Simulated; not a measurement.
# VBa7O8, PBE +U: a self-consistent calculation at fixed positions

Program: an electronic-structure code (development build), plane waves with its own PAW datasets. The cell is a crystal's, with a point defect. It was generated, and needn't be a real material.

## Input

Lengths are in Å, energies in eV and positions fractional. Keys for the starting density, mixing and convergence are left out.

```yaml
crystal:
  lattice:
    - [0.0, 5.50121702, 5.50121702]
    - [5.50121702, 0.0, 5.50121702]
    - [5.50121702, 5.50121702, 0.0]
  atoms:
    - { symbol: V, position: [0.0, 0.0, 0.0], spin: 2.0 }
    - { symbol: Ba, position: [0.0, 0.0, 0.5] }
    - { symbol: Ba, position: [0.0, 0.5, 0.0] }
    - { symbol: Ba, position: [0.0, 0.5, 0.5] }
    - { symbol: Ba, position: [0.5, 0.0, 0.0] }
    - { symbol: Ba, position: [0.5, 0.0, 0.5] }
    - { symbol: Ba, position: [0.5, 0.5, 0.0] }
    - { symbol: Ba, position: [0.5, 0.5, 0.5] }
    - { symbol: O, position: [0.25, 0.25, 0.25] }
    - { symbol: O, position: [0.25, 0.25, 0.75] }
    - { symbol: O, position: [0.25, 0.75, 0.25] }
    - { symbol: O, position: [0.25, 0.75, 0.75] }
    - { symbol: O, position: [0.75, 0.25, 0.25] }
    - { symbol: O, position: [0.75, 0.25, 0.75] }
    - { symbol: O, position: [0.75, 0.75, 0.25] }
    - { symbol: O, position: [0.75, 0.75, 0.75] }
kpoints:
  mp_grid: { grid: [3, 3, 3], shift: [0.0, 0.0, 0.0] }
magnetization:
  spin_polarized: true
scf:
  occupations: { method: fermi_dirac }
hamiltonian:
  pseudopotentials: { kind: paw }
  xc: pbe
  hubbard:
    projectors: all-electron-ortho-atomic
    sites: [{ species: V, l: d, u_eff: 6.54 }]
basis:
  ecutwfc: 420
total_charge: 1
```

## Result

- Free energy: -49121.4939 eV per cell, -3070.0934 eV per atom (its zero depends on the PAW datasets)
- Energy extrapolated to zero smearing: -49121.3612 eV per cell
- Valence electrons: 130
- k-points at the start of the run: 4
- Spin: collinear
- Total spin moment of the cell: about 2.8 μB

Electrons near each atom are the smooth valence density's integral over a sphere (radii in Å: V 1.40, Ba 1.40, O 0.95). The spheres may overlap, only waves up to 11 Å⁻¹ are summed, and the values aren't ionic charges. The spin moments are the program's own, from other spheres that don't overlap.

| Atom | Electrons | Spin moment, μB |
|---|---|---|
| V 1 | 11.25 | 2.69 |
| Ba 2 | 7.40 | 0.00 |
| Ba 3 | 7.40 | 0.00 |
| Ba 4 | 7.40 | 0.00 |
| Ba 5 | 7.40 | 0.00 |
| Ba 6 | 7.40 | 0.00 |
| Ba 7 | 7.40 | 0.00 |
| Ba 8 | 7.40 | 0.00 |
| O 9 | 5.56 | -0.01 |
| O 10 | 5.53 | -0.06 |
| O 11 | 5.53 | -0.06 |
| O 12 | 5.53 | -0.06 |
| O 13 | 5.53 | -0.06 |
| O 14 | 5.53 | -0.06 |
| O 15 | 5.53 | -0.06 |
| O 16 | 5.56 | -0.01 |

Eigenvalues of the Hubbard occupation matrices (spin up; spin down):

- V 1 3d: 0.07 0.07 1.00 1.00 1.00; 0.01 0.01 0.01 0.05 0.05

Long-wave Fourier components of the smooth valence density, as its integral over the cell times exp(-iG·r), in electrons:

| h k l | d, Å | Re | Im |
|---|---|---|---|
| 0 0 1 | 6.352 | 3.81 | 0.00 |
| 0 1 0 | 6.352 | 3.81 | 0.00 |
| 1 0 0 | 6.352 | 3.81 | 0.00 |
| 1 1 1 | 6.352 | 3.81 | 0.00 |
| 0 1 1 | 5.501 | 3.91 | 0.00 |
| 1 0 1 | 5.501 | 3.91 | 0.00 |
| 1 1 0 | 5.501 | 3.91 | 0.00 |
| 0 1 -1 | 3.890 | 4.42 | 0.00 |
| 1 0 -1 | 3.890 | 4.42 | 0.00 |
| 1 1 2 | 3.890 | 4.42 | 0.00 |
| 1 2 1 | 3.890 | 4.42 | 0.00 |
| 1 -1 0 | 3.890 | 4.42 | 0.00 |
| 2 1 1 | 3.890 | 4.42 | 0.00 |
| 0 1 2 | 3.317 | 4.63 | 0.00 |

This state isn't known to be the ground state.
